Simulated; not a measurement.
# Bi2Fe2I2, HSE06: a self-consistent calculation at fixed positions

Program: an electronic-structure code (development build), plane waves with its own PAW datasets. The cell is a known structure type with other elements put in, then strained and with its atoms displaced. It was generated, and needn't be a real material.

## Input

Lengths are in Å, energies in eV and positions fractional. Keys for the starting density, mixing and convergence are left out.

```yaml
crystal:
  lattice:
    - [4.179668, 0.109607, 0.084874]
    - [0.109607, 4.10107, -0.12145]
    - [0.149619, -0.214097, 7.541967]
  atoms:
    - { symbol: Bi, position: [0.991879, 0.52377, 0.143565] }
    - { symbol: Bi, position: [0.5, 0.98269, 0.858481] }
    - { symbol: Fe, position: [0.008239, 0.009383, 0.99737] }
    - { symbol: Fe, position: [0.51739, 0.500884, 0.007102] }
    - { symbol: I, position: [0.000525, 0.506764, 0.650276] }
    - { symbol: I, position: [0.492803, 0.975402, 0.335366] }
kpoints:
  mp_grid: { grid: [3, 3, 2], shift: [0, 0, 0] }
magnetization:
  spin_polarized: false
scf:
  occupations: { method: fermi_dirac }
hamiltonian:
  pseudopotentials: { kind: paw }
  xc: hse06
basis:
  ecutwfc: 420
```

## Result

The hybrid ran on the mesh above. Its free energy and density were then corrected to a 4×5×3 mesh, by adding the change that a PBE run showed between the two meshes.

- Free energy: -48783.2545 eV per cell, -8130.5424 eV per atom (its zero depends on the PAW datasets)
- Valence electrons: 96
- k-points at the start of the run: 10
- Spin: not polarised

Electrons near each atom are the smooth valence density's integral over a sphere (radii in Å: Bi 1.40, Fe 1.40, I 1.40). The spheres may overlap, only waves up to 11 Å⁻¹ are summed, and the values aren't ionic charges.

| Atom | Electrons |
|---|---|
| Bi 1 | 13.39 |
| Bi 2 | 13.36 |
| Fe 3 | 16.61 |
| Fe 4 | 16.59 |
| I 5 | 15.08 |
| I 6 | 15.08 |

Long-wave Fourier components of the smooth valence density, as its integral over the cell times exp(-iG·r), in electrons:

| h k l | d, Å | Re | Im |
|---|---|---|---|
| 0 0 1 | 7.527 | 29.8 | -1.27 |
| 1 0 0 | 4.173 | 0.12 | 0.69 |
| 0 1 0 | 4.091 | -0.12 | 4.38 |
| 0 0 2 | 3.764 | 12.2 | -1.54 |
| 1 0 1 | 3.717 | -0.92 | 6.92 |
| 0 1 -1 | 3.688 | -0.37 | 3.69 |
| 1 0 -1 | 3.585 | -0.95 | -4.27 |
| 0 1 1 | 3.508 | 2.48 | -4.48 |
| 1 1 0 | 3.005 | -12.6 | -4.25 |
| 0 1 -2 | 2.856 | -0.72 | -35.1 |
| 1 0 2 | 2.856 | 2.37 | -30.1 |
| 1 -1 0 | 2.845 | -11.5 | -1.09 |
| 1 1 -1 | 2.803 | 24.1 | -1.91 |
| 1 1 1 | 2.778 | 22.3 | -1.77 |

This state isn't known to be the ground state.
